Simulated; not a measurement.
# FH, a composed functional: a self-consistent calculation at fixed positions

Program: an electronic-structure code (development build), plane waves with its own PAW datasets. The system is an isolated atom, molecule or cluster in a periodic box.

## Input

Lengths are in Å, energies in eV and positions fractional. Keys for the starting density, mixing and convergence are left out.

```yaml
crystal:
  lattice:
    - [8.69714, 0.0, 0.0]
    - [0.0, 8.69714, 0.0]
    - [0.0, 0.0, 8.69714]
  atoms:
    - { symbol: F, position: [0.5, 0.5, 0.458421997], spin: 1.0 }
    - { symbol: H, position: [0.5, 0.5, 0.541578003] }
kpoints:
  mp_grid: { grid: [1, 1, 1], shift: [0.0, 0.0, 0.0] }
magnetization:
  spin_polarized: true
scf:
  occupations: { method: fermi_dirac }
hamiltonian:
  pseudopotentials: { kind: paw }
  xc: { exchange: { pbe: 0.52, b88: 0.48 }, correlation: lyp }
basis:
  ecutwfc: 420
total_charge: 1
```

## Result

- Free energy: -809.0066 eV per cell, -404.5033 eV per atom (its zero depends on the PAW datasets)
- Energy extrapolated to zero smearing: -809.0005 eV per cell
- Valence electrons: 7
- k-points at the start of the run: 1 (the crystal's symmetry wasn't imposed)
- Spin: collinear
- Total spin moment of the cell: about 1.0 μB

Electrons near each atom are the smooth valence density's integral over a sphere (radii in Å: F 0.96, H 0.66). The spheres may overlap, only waves up to 11 Å⁻¹ are summed, and the values aren't ionic charges. The spin moments are the program's own, from other spheres that don't overlap.

| Atom | Electrons | Spin moment, μB |
|---|---|---|
| F 1 | 6.41 | 0.24 |
| H 2 | 2.05 | 0.00 |

Long-wave Fourier components of the smooth valence density, as its integral over the cell times exp(-iG·r), in electrons:

| h k l | d, Å | Re | Im |
|---|---|---|---|
| 0 0 1 | 8.697 | -6.57 | -1.52 |
| 0 1 0 | 8.697 | -6.80 | 0.00 |
| 1 0 0 | 8.697 | -6.80 | 0.00 |
| 0 1 1 | 6.150 | 6.37 | 1.48 |
| 0 1 -1 | 6.150 | 6.37 | -1.48 |
| 1 0 1 | 6.150 | 6.37 | 1.48 |
| 1 0 -1 | 6.150 | 6.37 | -1.48 |
| 1 1 0 | 6.150 | 6.56 | 0.00 |
| 1 -1 0 | 6.150 | 6.63 | 0.00 |
| 1 1 1 | 5.021 | -6.16 | -1.43 |
| 1 1 -1 | 5.021 | -6.16 | 1.43 |
| 1 -1 1 | 5.021 | -6.23 | -1.44 |
| 1 -1 -1 | 5.021 | -6.23 | 1.44 |
| 0 0 2 | 4.349 | 5.40 | 2.68 |

This state isn't known to be the ground state.
